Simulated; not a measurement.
# As4Rb4Y16, PBE: a self-consistent calculation at fixed positions

Program: an electronic-structure code (development build), plane waves with its own PAW datasets. The cell is disordered. It was generated, and needn't be a real material.

## Input

Lengths are in Å, energies in eV and positions fractional. Keys for the starting density, mixing and convergence are left out.

```yaml
crystal:
  lattice:
    - [9.219658, 2.569938, -2.343421]
    - [-2.738686, 7.501627, -0.123776]
    - [-0.723328, 0.189502, 9.315721]
  atoms:
    - { symbol: As, position: [0.635497, 0.695935, 0.044891] }
    - { symbol: As, position: [0.582527, 0.908792, 0.859993] }
    - { symbol: As, position: [0.397129, 0.147997, 0.732081] }
    - { symbol: As, position: [0.007613, 0.815237, 0.557511] }
    - { symbol: Rb, position: [0.145225, 0.341344, 0.640297] }
    - { symbol: Rb, position: [0.51658, 0.358626, 0.079524] }
    - { symbol: Rb, position: [0.622152, 0.945435, 0.531609] }
    - { symbol: Rb, position: [0.539749, 0.528816, 0.577555] }
    - { symbol: "Y", position: [0.684762, 0.223536, 0.799047] }
    - { symbol: "Y", position: [0.367127, 0.640802, 0.22727] }
    - { symbol: "Y", position: [0.160135, 0.931142, 0.197493] }
    - { symbol: "Y", position: [0.733076, 0.641587, 0.35081] }
    - { symbol: "Y", position: [0.16487, 0.331572, 0.065399] }
    - { symbol: "Y", position: [0.076348, 0.634791, 0.847106] }
    - { symbol: "Y", position: [0.847463, 0.518615, 0.007449] }
    - { symbol: "Y", position: [0.893108, 0.143095, 0.115476] }
    - { symbol: "Y", position: [0.383711, 0.639566, 0.820709] }
    - { symbol: "Y", position: [0.822913, 0.267434, 0.397852] }
    - { symbol: "Y", position: [0.391416, 0.214694, 0.355344] }
    - { symbol: "Y", position: [0.313757, 0.970138, 0.949719] }
    - { symbol: "Y", position: [0.898527, 0.941022, 0.835281] }
    - { symbol: "Y", position: [0.283206, 0.881038, 0.544854] }
    - { symbol: "Y", position: [0.065216, 0.575819, 0.329487] }
    - { symbol: "Y", position: [0.621425, 0.982518, 0.183639] }
kpoints:
  mp_grid: { grid: [2, 3, 2], shift: [0.5, 0.0, 0.0] }
magnetization:
  spin_polarized: false
scf:
  occupations: { method: fermi_dirac }
  lower_state_search: "off"
hamiltonian:
  pseudopotentials: { kind: paw }
  xc: pbe
basis:
  ecutwfc: 420
```

## Result

- Free energy: -94061.9167 eV per cell, -3919.2465 eV per atom (its zero depends on the PAW datasets)
- Energy extrapolated to zero smearing: -94061.4325 eV per cell
- Valence electrons: 272
- k-points at the start of the run: 6
- Spin: not polarised

Electrons near each atom are the smooth valence density's integral over a sphere (radii in Å: As 1.40, Rb 1.40, Y 1.40). The spheres may overlap, only waves up to 11 Å⁻¹ are summed, and the values aren't ionic charges.

| Atom | Electrons |
|---|---|
| As 1 | 14.47 |
| As 2 | 14.32 |
| As 3 | 14.26 |
| As 4 | 14.00 |
| Rb 5 | 7.56 |
| Rb 6 | 7.63 |
| Rb 7 | 7.61 |
| Rb 8 | 7.57 |
| Y 9 | 9.09 |
| Y 10 | 8.96 |
| Y 11 | 9.06 |
| Y 12 | 9.01 |
| Y 13 | 9.03 |
| Y 14 | 9.04 |
| Y 15 | 9.04 |
| Y 16 | 9.12 |
| Y 17 | 9.11 |
| Y 18 | 8.93 |
| Y 19 | 8.93 |
| Y 20 | 9.01 |
| Y 21 | 8.93 |
| Y 22 | 9.04 |
| Y 23 | 8.92 |
| Y 24 | 9.11 |

Long-wave Fourier components of the smooth valence density, as its integral over the cell times exp(-iG·r), in electrons:

| h k l | d, Å | Re | Im |
|---|---|---|---|
| 1 0 0 | 9.366 | -21.4 | 0.82 |
| 0 0 1 | 8.902 | 23.3 | 4.87 |
| 0 1 0 | 7.966 | 16.5 | 21.5 |
| 1 0 -1 | 7.727 | -19.9 | 22.8 |
| 1 -1 0 | 6.277 | -11.3 | -4.02 |
| 0 1 1 | 5.962 | -3.21 | 20.0 |
| 0 1 -1 | 5.911 | 1.71 | -17.8 |
| 1 1 0 | 5.879 | -15.6 | 3.65 |
| 1 -1 -1 | 5.727 | -2.55 | 31.0 |
| 1 0 1 | 5.654 | -4.71 | 0.34 |
| 1 1 -1 | 5.382 | 7.59 | -9.10 |
| 2 0 -1 | 4.785 | 0.50 | -23.7 |
| 1 -1 1 | 4.688 | 8.59 | 14.8 |
| 2 0 0 | 4.683 | 6.66 | -9.51 |

This state isn't known to be the ground state.
